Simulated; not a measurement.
# Hg2Cl8PdRb2, PBE: a self-consistent calculation at fixed positions

Program: an electronic-structure code (development build), plane waves with its own PAW datasets. The cell is strained, with displaced atoms. It was generated, and needn't be a real material.

## Input

Lengths are in Å, energies in eV and positions fractional. Keys for the starting density, mixing and convergence are left out.

```yaml
crystal:
  lattice:
    - [5.799718, 3.306782, 0.042594]
    - [6.012615, -3.664219, 0.042095]
    - [3.395421, -0.105491, -9.557533]
  atoms:
    - { symbol: Hg, position: [0.140223, 0.137341, 0.608268] }
    - { symbol: Hg, position: [0.869654, 0.856725, 0.399606] }
    - { symbol: Cl, position: [0.920325, 0.894116, 0.697166] }
    - { symbol: Cl, position: [0.077441, 0.102109, 0.303888] }
    - { symbol: Cl, position: [0.893246, 0.37773, 0.867963] }
    - { symbol: Cl, position: [0.608658, 0.11464, 0.1401] }
    - { symbol: Cl, position: [0.095381, 0.637638, 0.135205] }
    - { symbol: Cl, position: [0.367813, 0.915204, 0.8581] }
    - { symbol: Pd, position: [0.996345, 0.992553, 0.005044] }
    - { symbol: Rb, position: [0.361118, 0.361856, 0.837023] }
    - { symbol: Rb, position: [0.633137, 0.634009, 0.157648] }
    - { symbol: Cl, position: [0.337536, 0.356193, 0.497056] }
    - { symbol: Cl, position: [0.639162, 0.663341, 0.500939] }
kpoints:
  mp_grid: { grid: [3, 3, 2], shift: [0.0, 0.5, 0.5] }
magnetization:
  spin_polarized: false
scf:
  occupations: { method: fermi_dirac }
  lower_state_search: "off"
hamiltonian:
  pseudopotentials: { kind: paw }
  xc: pbe
basis:
  ecutwfc: 420
```

## Result

- Free energy: -49783.2216 eV per cell, -3829.4786 eV per atom (its zero depends on the PAW datasets)
- Energy extrapolated to zero smearing: -49783.2202 eV per cell
- Valence electrons: 132
- k-points at the start of the run: 9
- Spin: not polarised

Electrons near each atom are the smooth valence density's integral over a sphere (radii in Å: Hg 1.40, Cl 1.28, Pd 1.40, Rb 1.40). The spheres may overlap, only waves up to 11 Å⁻¹ are summed, and the values aren't ionic charges.

| Atom | Electrons |
|---|---|
| Hg 1 | 18.41 |
| Hg 2 | 18.40 |
| Cl 3 | 6.11 |
| Cl 4 | 6.11 |
| Cl 5 | 6.17 |
| Cl 6 | 6.17 |
| Cl 7 | 6.22 |
| Cl 8 | 6.19 |
| Pd 9 | 17.16 |
| Rb 10 | 7.46 |
| Rb 11 | 7.45 |
| Cl 12 | 6.19 |
| Cl 13 | 6.17 |

Long-wave Fourier components of the smooth valence density, as its integral over the cell times exp(-iG·r), in electrons:

| h k l | d, Å | Re | Im |
|---|---|---|---|
| 0 0 1 | 9.582 | -4.48 | 0.24 |
| 0 1 0 | 6.062 | 33.0 | 1.04 |
| 1 0 0 | 5.758 | 33.8 | -1.19 |
| 1 1 1 | 5.696 | 35.7 | -1.32 |
| 0 1 1 | 5.595 | 16.8 | -0.25 |
| 1 1 0 | 5.573 | 5.55 | 1.19 |
| 1 0 1 | 5.350 | 17.1 | 0.73 |
| 0 0 2 | 4.791 | 16.7 | -1.33 |
| 0 1 -1 | 4.753 | -20.0 | -1.11 |
| 1 0 -1 | 4.605 | -21.2 | 1.16 |
| 1 1 2 | 4.418 | -7.34 | 0.88 |
| 1 1 -1 | 4.250 | 1.98 | 1.82 |
| 0 1 2 | 4.136 | 0.19 | 1.11 |
| 1 0 2 | 4.032 | 0.12 | 1.45 |

This state isn't known to be the ground state.
